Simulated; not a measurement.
# S, a composed functional: a self-consistent calculation at fixed positions

Program: an electronic-structure code (development build), plane waves with its own PAW datasets. The system is an isolated atom, molecule or cluster in a periodic box.

## Input

Lengths are in Å, energies in eV and positions fractional. Keys for the starting density, mixing and convergence are left out.

```yaml
crystal:
  lattice:
    - [9.933054, 0.0, 0.0]
    - [0.0, 10.438888, 0.0]
    - [0.0, 0.0, 9.136496]
  atoms:
    - { symbol: S, position: [0.61227, 0.161594, 0.7222] }
kpoints:
  mp_grid: { grid: [1, 1, 1], shift: [0.0, 0.0, 0.0] }
magnetization:
  spin_polarized: false
scf:
  occupations: { method: fermi_dirac, width: 0.0357 }
  lower_state_search: "off"
hamiltonian:
  pseudopotentials: { kind: paw }
  xc: { exchange: rpbe, correlation: pbe }
basis:
  ecutwfc: 420
```

## Result

- Free energy: -901.8762 eV per cell, -901.8762 eV per atom (its zero depends on the PAW datasets)
- Energy extrapolated to zero smearing: -901.8080 eV per cell
- Valence electrons: 6
- k-points at the start of the run: 1
- Spin: not polarised

Electrons near each atom are the smooth valence density's integral over a sphere (radii in Å: S 1.32). The spheres may overlap, only waves up to 11 Å⁻¹ are summed, and the values aren't ionic charges.

| Atom | Electrons |
|---|---|
| S 1 | 4.70 |

Long-wave Fourier components of the smooth valence density, as its integral over the cell times exp(-iG·r), in electrons:

| h k l | d, Å | Re | Im |
|---|---|---|---|
| 0 1 0 | 10.439 | 2.93 | -4.72 |
| 1 0 0 | 9.933 | -4.20 | 3.57 |
| 0 0 1 | 9.136 | -0.94 | 5.35 |
| 1 1 0 | 7.196 | 0.76 | 5.06 |
| 1 -1 0 | 7.196 | -4.87 | -1.56 |
| 0 1 1 | 6.875 | 3.75 | 3.36 |
| 0 1 -1 | 6.875 | -4.67 | -1.87 |
| 1 0 1 | 6.724 | -2.53 | -4.31 |
| 1 0 -1 | 6.724 | 3.85 | 3.18 |
| 1 1 1 | 5.653 | -4.64 | -0.12 |
| 1 1 -1 | 5.653 | 4.39 | -1.48 |
| 1 -1 1 | 5.653 | 2.16 | -4.10 |
| 1 -1 -1 | 5.653 | -0.62 | 4.60 |
| 0 2 0 | 5.219 | -1.97 | -3.98 |

This state isn't known to be the ground state.
